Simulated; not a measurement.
# Cu10Sm2, r2SCAN: a self-consistent calculation at fixed positions

Program: an electronic-structure code (development build), plane waves with its own PAW datasets. The cell is a slab in vacuum. It was generated, and needn't be a real material.

## Input

Lengths are in Å, energies in eV and positions fractional. Keys for the starting density, mixing and convergence are left out.

```yaml
crystal:
  lattice:
    - [4.099582, 0.0, 0.0]
    - [0.085016, -4.911911, 0.0]
    - [0.0, 0.0, 24.95707596]
  atoms:
    - { symbol: Cu, position: [0.97413, 0.749186, 0.48744449] }
    - { symbol: Cu, position: [0.978259, 0.225118, 0.65941523] }
    - { symbol: Cu, position: [0.005561, 0.79209, 0.36857574] }
    - { symbol: Cu, position: [0.999548, 0.242967, 0.54606276] }
    - { symbol: Cu, position: [0.497172, 0.539109, 0.34072637] }
    - { symbol: Cu, position: [0.501213, 0.988913, 0.51535933] }
    - { symbol: Cu, position: [0.505503, 0.025461, 0.34058477] }
    - { symbol: Cu, position: [0.489669, 0.487219, 0.51631246] }
    - { symbol: Cu, position: [0.488191, 0.763822, 0.42888712] }
    - { symbol: Cu, position: [0.451759, 0.225902, 0.60440165] }
    - { symbol: Sm, position: [0.984132, 0.269745, 0.43081317] }
    - { symbol: Sm, position: [0.966032, 0.713094, 0.59996868] }
kpoints:
  mp_grid: { grid: [5, 4, 1], shift: [0.0, 0.5, 0.0] }
magnetization:
  spin_polarized: false
scf:
  occupations: { method: fermi_dirac }
hamiltonian:
  pseudopotentials: { kind: paw }
  xc: r2scan
efield:
  axis: 3
  dipole_correction: true
basis:
  ecutwfc: 500
```

## Result

- Free energy: -82815.7757 eV per cell, -6901.3146 eV per atom (its zero depends on the PAW datasets)
- Energy extrapolated to zero smearing: -82815.5686 eV per cell
- Valence electrons: 222
- k-points at the start of the run: 10
- Spin: not polarised

Electrons near each atom are the smooth valence density's integral over a sphere (radii in Å: Cu 1.40, Sm 1.40). The spheres may overlap, only waves up to 11 Å⁻¹ are summed, and the values aren't ionic charges.

| Atom | Electrons |
|---|---|
| Cu 1 | 18.87 |
| Cu 2 | 18.36 |
| Cu 3 | 18.68 |
| Cu 4 | 18.85 |
| Cu 5 | 18.49 |
| Cu 6 | 18.89 |
| Cu 7 | 18.50 |
| Cu 8 | 18.87 |
| Cu 9 | 18.80 |
| Cu 10 | 18.67 |
| Sm 11 | 13.74 |
| Sm 12 | 13.76 |

Long-wave Fourier components of the smooth valence density, as its integral over the cell times exp(-iG·r), in electrons:

| h k l | d, Å | Re | Im |
|---|---|---|---|
| 0 0 1 | 24.957 | -177 | -16.2 |
| 0 0 2 | 12.479 | 76.8 | 14.6 |
| 0 0 3 | 8.319 | 7.64 | 5.49 |
| 0 0 4 | 6.239 | -27.7 | -27.0 |
| 0 0 5 | 4.991 | -6.54 | 31.5 |
| 0 1 0 | 4.912 | 7.81 | 0.62 |
| 0 1 1 | 4.819 | 34.2 | -5.10 |
| 0 1 -1 | 4.819 | -44.2 | -2.60 |
| 0 1 2 | 4.571 | -54.9 | 11.9 |
| 0 1 -2 | 4.571 | 52.5 | 7.57 |
| 0 1 3 | 4.230 | 44.5 | -13.6 |
| 0 1 -3 | 4.230 | -32.6 | -9.11 |
| 0 0 6 | 4.160 | 45.3 | -16.4 |
| 1 0 0 | 4.099 | -10.3 | 1.03 |

This state isn't known to be the ground state.
